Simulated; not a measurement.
# EuSi2Mn2, r2SCAN: a self-consistent calculation at fixed positions

Program: an electronic-structure code (development build), plane waves with its own PAW datasets. The cell is a known structure type with other elements put in, then strained and with its atoms displaced. It was generated, and needn't be a real material.

## Input

Lengths are in Å, energies in eV and positions fractional. Keys for the starting density, mixing and convergence are left out.

```yaml
crystal:
  lattice:
    - [-0.002312, 4.053703, -0.003313]
    - [4.045277, -0.002312, -0.006317]
    - [2.029726, 2.030018, -5.292839]
  atoms:
    - { symbol: Eu, position: [0.001612, 0.989289, 0.018104] }
    - { symbol: Si, position: [0.419875, 0.434284, 0.207807] }
    - { symbol: Si, position: [0.603311, 0.607561, 0.762818] }
    - { symbol: Mn, position: [0.74674, 0.260683, 0.477735] }
    - { symbol: Mn, position: [0.215121, 0.75933, 0.509656] }
kpoints:
  mp_grid: { grid: [5, 5, 4], shift: [0.5, 0.0, 0.5] }
magnetization:
  spin_polarized: true
scf:
  occupations: { method: cold, width: 0.1814 }
hamiltonian:
  pseudopotentials: { kind: paw }
  xc: r2scan
basis:
  ecutwfc: 500
```

## Result

- Free energy: -17868.6649 eV per cell, -3573.7330 eV per atom (its zero depends on the PAW datasets)
- Energy extrapolated to zero smearing: -17868.6861 eV per cell
- Valence electrons: 55
- k-points at the start of the run: 50
- Spin: collinear
- Total spin moment of the cell: about 6.8 μB

Electrons near each atom are the smooth valence density's integral over a sphere (radii in Å: Eu 1.40, Si 1.40, Mn 1.40). The spheres may overlap, only waves up to 11 Å⁻¹ are summed, and the values aren't ionic charges. The spin moments are the program's own, from other spheres that don't overlap.

| Atom | Electrons | Spin moment, μB |
|---|---|---|
| Eu 1 | 14.89 | 6.64 |
| Si 2 | 3.68 | -0.02 |
| Si 3 | 3.68 | -0.03 |
| Mn 4 | 14.44 | -3.41 |
| Mn 5 | 14.43 | 3.39 |

Long-wave Fourier components of the smooth valence density, as its integral over the cell times exp(-iG·r), in electrons:

| h k l | d, Å | Re | Im |
|---|---|---|---|
| 0 0 1 | 5.288 | -11.5 | -2.52 |
| 1 0 1 | 3.787 | 9.03 | -1.49 |
| 1 0 0 | 3.783 | 10.8 | 0.39 |
| 0 1 1 | 3.782 | 6.92 | -0.37 |
| 0 1 0 | 3.774 | 8.31 | 1.21 |
| 1 -1 0 | 2.865 | -8.57 | -4.26 |
| 1 1 1 | 2.862 | -8.97 | -2.70 |
| 1 0 2 | 2.662 | 7.45 | -2.36 |
| 0 1 2 | 2.662 | 13.3 | -1.26 |
| 1 0 -1 | 2.658 | 5.40 | 0.47 |
| 0 1 -1 | 2.654 | 11.0 | 1.21 |
| 0 0 2 | 2.644 | 25.5 | -0.75 |
| 1 1 2 | 2.520 | 26.0 | 1.13 |
| 1 -1 -1 | 2.520 | 26.1 | 2.87 |

This state isn't known to be the ground state.
